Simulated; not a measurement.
# Ba3MgTa2O9, PBE: a self-consistent calculation at fixed positions

Program: an electronic-structure code (development build), plane waves with its own PAW datasets. The cell is disordered. It was generated, and needn't be a real material.

## Input

Lengths are in Å, energies in eV and positions fractional. Keys for the starting density, mixing and convergence are left out.

```yaml
crystal:
  lattice:
    - [5.540875, -0.331187, -0.105116]
    - [1.336412, 5.010467, -4.363905]
    - [-0.452743, 1.679301, 6.207069]
  atoms:
    - { symbol: Ba, position: [0.397597, 0.970159, 0.90563] }
    - { symbol: Ba, position: [0.65485, 0.434704, 0.229365] }
    - { symbol: Ba, position: [0.640614, 0.992594, 0.442055] }
    - { symbol: Mg, position: [0.489683, 0.47941, 0.673243] }
    - { symbol: Ta, position: [0.142285, 0.688093, 0.432702] }
    - { symbol: Ta, position: [0.940496, 0.783899, 0.948983] }
    - { symbol: O, position: [0.101299, 0.118661, 0.541024] }
    - { symbol: O, position: [0.145903, 0.30756, 0.196542] }
    - { symbol: O, position: [0.756852, 0.311216, 0.812944] }
    - { symbol: O, position: [0.959262, 0.152791, 0.941042] }
    - { symbol: O, position: [0.234583, 0.909733, 0.226884] }
    - { symbol: O, position: [0.937179, 0.520327, 0.581332] }
    - { symbol: O, position: [0.981399, 0.089064, 0.286129] }
    - { symbol: O, position: [0.999582, 0.514152, 0.066138] }
    - { symbol: O, position: [0.346951, 0.258505, 0.753805] }
kpoints:
  mp_grid: { grid: [4, 3, 3], shift: [0.0, 0.0, 0.0] }
magnetization:
  spin_polarized: false
scf:
  occupations: { method: fermi_dirac }
  lower_state_search: "off"
hamiltonian:
  pseudopotentials: { kind: paw }
  xc: pbe
basis:
  ecutwfc: 420
```

## Result

- Free energy: -44723.6748 eV per cell, -2981.5783 eV per atom (its zero depends on the PAW datasets)
- Energy extrapolated to zero smearing: -44723.4886 eV per cell
- Valence electrons: 120
- k-points at the start of the run: 19
- Spin: not polarised

Electrons near each atom are the smooth valence density's integral over a sphere (radii in Å: Ba 1.40, Mg 1.40, Ta 1.40, O 0.95). The spheres may overlap, only waves up to 11 Å⁻¹ are summed, and the values aren't ionic charges.

| Atom | Electrons |
|---|---|
| Ba 1 | 7.64 |
| Ba 2 | 7.58 |
| Ba 3 | 7.59 |
| Mg 4 | 9.23 |
| Ta 5 | 10.99 |
| Ta 6 | 10.99 |
| O 7 | 5.41 |
| O 8 | 5.48 |
| O 9 | 5.49 |
| O 10 | 5.42 |
| O 11 | 5.60 |
| O 12 | 5.53 |
| O 13 | 5.57 |
| O 14 | 5.53 |
| O 15 | 5.51 |

Long-wave Fourier components of the smooth valence density, as its integral over the cell times exp(-iG·r), in electrons:

| h k l | d, Å | Re | Im |
|---|---|---|---|
| 0 1 0 | 6.028 | -1.69 | -5.39 |
| 0 0 1 | 5.781 | 0.20 | -0.20 |
| 0 1 -1 | 5.536 | -1.37 | 3.65 |
| 1 0 0 | 5.472 | 20.0 | -5.92 |
| 1 1 0 | 4.351 | 6.13 | -0.82 |
| 1 1 -1 | 4.237 | -0.53 | -3.22 |
| 1 0 -1 | 4.046 | 11.7 | 18.3 |
| 1 0 1 | 3.906 | 1.62 | -7.31 |
| 1 -1 0 | 3.807 | -1.03 | -11.7 |
| 1 -1 1 | 3.619 | 6.40 | 1.56 |
| 0 1 1 | 3.487 | 10.4 | -8.50 |
| 0 2 -1 | 3.326 | -9.65 | 16.9 |
| 0 1 -2 | 3.201 | 12.9 | -1.22 |
| 1 2 -1 | 3.080 | -1.41 | 3.87 |

This state isn't known to be the ground state.
